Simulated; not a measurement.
# CuO6TeBaK, PBE: a self-consistent calculation at fixed positions

Program: an electronic-structure code (development build), plane waves with its own PAW datasets. The cell is a crystal's, with a point defect. It was generated, and needn't be a real material.

## Input

Lengths are in Å, energies in eV and positions fractional. Keys for the starting density, mixing and convergence are left out.

```yaml
crystal:
  lattice:
    - [-0.003624, 5.630605, -0.071496]
    - [5.571833, -0.003624, 0.024374]
    - [2.765263, 2.868757, -4.308988]
  atoms:
    - { symbol: Cu, position: [0.010759, 0.0532, 0.997342] }
    - { symbol: O, position: [0.271826, 0.290003, 0.994832] }
    - { symbol: O, position: [0.251631, 0.720158, 0.999273] }
    - { symbol: O, position: [0.695041, 0.774271, 0.013236] }
    - { symbol: O, position: [0.746479, 0.243189, 0.042953] }
    - { symbol: Te, position: [0.49876, 0.496119, 0.014097] }
    - { symbol: O, position: [0.251063, 0.302696, 0.42566] }
    - { symbol: O, position: [0.728165, 0.682877, 0.534484] }
    - { symbol: Ba, position: [0.711218, 0.286722, 0.492774] }
    - { symbol: K, position: [0.314602, 0.748328, 0.446585] }
kpoints:
  mp_grid: { grid: [4, 4, 4], shift: [0.0, 0.5, 0.5] }
magnetization:
  spin_polarized: false
scf:
  occupations: { method: fermi_dirac }
  lower_state_search: "off"
hamiltonian:
  pseudopotentials: { kind: paw }
  xc: pbe
total_charge: 2
basis:
  ecutwfc: 420
```

## Result

- Free energy: -24508.7168 eV per cell, -2450.8717 eV per atom (its zero depends on the PAW datasets)
- Energy extrapolated to zero smearing: -24508.5057 eV per cell
- Valence electrons: 88
- k-points at the start of the run: 32
- Spin: not polarised

Electrons near each atom are the smooth valence density's integral over a sphere (radii in Å: Cu 1.40, O 0.95, Te 1.40, Ba 1.40, K 1.40). The spheres may overlap, only waves up to 11 Å⁻¹ are summed, and the values aren't ionic charges.

| Atom | Electrons |
|---|---|
| Cu 1 | 18.42 |
| O 2 | 5.69 |
| O 3 | 5.54 |
| O 4 | 5.56 |
| O 5 | 5.61 |
| Te 6 | 15.68 |
| O 7 | 5.68 |
| O 8 | 5.47 |
| Ba 9 | 7.37 |
| K 10 | 7.93 |

Long-wave Fourier components of the smooth valence density, as its integral over the cell times exp(-iG·r), in electrons:

| h k l | d, Å | Re | Im |
|---|---|---|---|
| 1 0 1 | 4.761 | 3.23 | 0.27 |
| 0 1 0 | 4.690 | -3.14 | -5.02 |
| 0 1 1 | 4.652 | 5.32 | -4.71 |
| 1 0 0 | 4.651 | -3.19 | -1.89 |
| 0 0 1 | 4.284 | 26.6 | -6.04 |
| 1 -1 0 | 3.962 | 25.1 | 8.48 |
| 1 1 1 | 3.958 | 24.2 | -3.05 |
| 1 -1 1 | 2.945 | 23.4 | 7.77 |
| 1 1 2 | 2.924 | 21.8 | -7.68 |
| 1 1 0 | 2.890 | 22.1 | -6.05 |
| 1 -1 -1 | 2.874 | 19.8 | 5.56 |
| 2 0 1 | 2.815 | 21.4 | -1.17 |
| 0 2 1 | 2.786 | 18.6 | -3.98 |
| 1 0 2 | 2.574 | 11.0 | -0.15 |

This state isn't known to be the ground state.
